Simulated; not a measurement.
# MgCl2O2H4, PBE: a self-consistent calculation at fixed positions

Program: an electronic-structure code (development build), plane waves with its own PAW datasets. The cell matches entry 2102790 of the Crystallography Open Database, at 0.996 times its volume per atom.

## Input

Lengths are in Å, energies in eV and positions fractional. Keys for the starting density, mixing and convergence are left out.

```yaml
crystal:
  lattice:
    - [3.709292, 4.281423, 0.0]
    - [3.709292, -4.281423, 0.0]
    - [0.543957, 0.0, -3.605262]
  atoms:
    - { symbol: Mg, position: [0.0, 0.0, 0.0] }
    - { symbol: Cl, position: [0.23723, 0.23723, 0.4412] }
    - { symbol: Cl, position: [0.76277, 0.76277, 0.5588] }
    - { symbol: O, position: [0.2342, 0.7658, 0.0] }
    - { symbol: O, position: [0.7658, 0.2342, 0.0] }
    - { symbol: H, position: [0.40955, 0.80195, 0.977] }
    - { symbol: H, position: [0.19805, 0.59045, 0.023] }
    - { symbol: H, position: [0.59045, 0.19805, 0.023] }
    - { symbol: H, position: [0.80195, 0.40955, 0.977] }
kpoints:
  mp_grid: { grid: [3, 3, 5], shift: [0.0, 0.0, 0.0] }
magnetization:
  spin_polarized: false
scf:
  occupations: { method: methfessel_paxton, width: 0.0643 }
  lower_state_search: "off"
hamiltonian:
  pseudopotentials: { kind: paw }
  xc: pbe
basis:
  ecutwfc: 420
```

## Result

- Free energy: -5287.8446 eV per cell, -587.5383 eV per atom (its zero depends on the PAW datasets)
- Energy extrapolated to zero smearing: -5287.8446 eV per cell
- Valence electrons: 40
- k-points at the start of the run: 16
- Spin: not polarised

Electrons near each atom are the smooth valence density's integral over a sphere (radii in Å: Mg 1.40, Cl 1.28, O 0.95, H 0.66). The spheres may overlap, only waves up to 11 Å⁻¹ are summed, and the values aren't ionic charges.

| Atom | Electrons |
|---|---|
| Mg 1 | 9.32 |
| Cl 2 | 6.27 |
| Cl 3 | 6.27 |
| O 4 | 6.02 |
| O 5 | 6.02 |
| H 6 | 1.01 |
| H 7 | 1.01 |
| H 8 | 1.01 |
| H 9 | 1.01 |

Long-wave Fourier components of the smooth valence density, as its integral over the cell times exp(-iG·r), in electrons:

| h k l | d, Å | Re | Im |
|---|---|---|---|
| 0 1 0 | 5.571 | 9.90 | 0.00 |
| 1 0 0 | 5.571 | 9.90 | 0.00 |
| 1 -1 0 | 4.281 | 5.75 | 0.00 |
| 1 1 0 | 3.668 | 9.55 | 0.00 |
| 0 0 1 | 3.605 | 11.3 | 0.00 |
| 0 1 1 | 3.196 | 4.19 | 0.00 |
| 1 0 1 | 3.196 | 4.19 | 0.00 |
| 0 1 -1 | 2.881 | 9.30 | 0.00 |
| 1 0 -1 | 2.881 | 9.30 | 0.00 |
| 1 1 1 | 2.787 | 21.6 | 0.00 |
| 0 2 0 | 2.785 | -8.32 | 0.00 |
| 2 0 0 | 2.785 | -8.32 | 0.00 |
| 1 -1 1 | 2.758 | -8.63 | 0.00 |
| 1 -1 -1 | 2.758 | -8.63 | 0.00 |

This state isn't known to be the ground state.
